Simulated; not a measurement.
# Rb2PbCl6, r2SCAN: a self-consistent calculation at fixed positions

Program: an electronic-structure code (development build), plane waves with its own PAW datasets. The cell is strained, with displaced atoms. It was generated, and needn't be a real material.

## Input

Lengths are in Å, energies in eV and positions fractional. Keys for the starting density, mixing and convergence are left out.

```yaml
crystal:
  lattice:
    - [0.041777, 4.84158, 4.865993]
    - [5.068153, 0.103142, 4.804628]
    - [5.200785, 4.912847, -0.029489]
  atoms:
    - { symbol: Rb, position: [0.287283, 0.248588, 0.229378] }
    - { symbol: Rb, position: [0.757261, 0.762773, 0.749588] }
    - { symbol: Pb, position: [0.993557, 0.002649, 0.007173] }
    - { symbol: Cl, position: [0.725345, 0.231034, 0.269116] }
    - { symbol: Cl, position: [0.237834, 0.741118, 0.239569] }
    - { symbol: Cl, position: [0.230859, 0.770307, 0.785923] }
    - { symbol: Cl, position: [0.727384, 0.279957, 0.762489] }
    - { symbol: Cl, position: [0.238017, 0.246537, 0.734301] }
    - { symbol: Cl, position: [0.731627, 0.791287, 0.23298] }
kpoints:
  mp_grid: { grid: [3, 3, 3], shift: [0.5, 0.5, 0.0] }
magnetization:
  spin_polarized: false
scf:
  occupations: { method: gaussian, width: 0.1726 }
  lower_state_search: "off"
hamiltonian:
  pseudopotentials: { kind: paw }
  xc: r2scan
basis:
  ecutwfc: 500
```

## Result

- Free energy: -24990.3680 eV per cell, -2776.7076 eV per atom (its zero depends on the PAW datasets)
- Energy extrapolated to zero smearing: -24990.3680 eV per cell
- Valence electrons: 74
- k-points at the start of the run: 14
- Spin: not polarised

Electrons near each atom are the smooth valence density's integral over a sphere (radii in Å: Rb 1.40, Pb 1.40, Cl 1.28). The spheres may overlap, only waves up to 11 Å⁻¹ are summed, and the values aren't ionic charges.

| Atom | Electrons |
|---|---|
| Rb 1 | 7.47 |
| Rb 2 | 7.45 |
| Pb 3 | 12.39 |
| Cl 4 | 6.26 |
| Cl 5 | 6.33 |
| Cl 6 | 6.34 |
| Cl 7 | 6.27 |
| Cl 8 | 6.29 |
| Cl 9 | 6.34 |

Long-wave Fourier components of the smooth valence density, as the integral over the cell of the density times exp(-iG·r), in electrons:

| h k l | d, Å | Re | Im |
|---|---|---|---|
| 0 0 1 | 5.772 | 13.7 | -0.54 |
| 1 1 1 | 5.730 | 16.6 | -0.09 |
| 1 0 0 | 5.667 | 9.09 | 0.62 |
| 0 1 0 | 5.574 | 13.4 | -0.39 |
| 0 1 1 | 5.111 | 8.80 | -0.10 |
| 1 1 0 | 4.849 | 8.63 | 4.64 |
| 1 0 1 | 4.823 | 8.39 | 1.52 |
| 1 1 2 | 3.571 | 10.4 | 2.06 |
| 1 0 -1 | 3.550 | 9.79 | -2.91 |
| 1 2 1 | 3.486 | 10.1 | -1.33 |
| 1 -1 0 | 3.448 | 9.52 | -1.44 |
| 2 1 1 | 3.432 | 9.48 | -4.10 |
| 0 1 -1 | 3.408 | 9.75 | 2.95 |
| 0 1 2 | 3.095 | 5.53 | -0.55 |

This state isn't known to be the ground state.
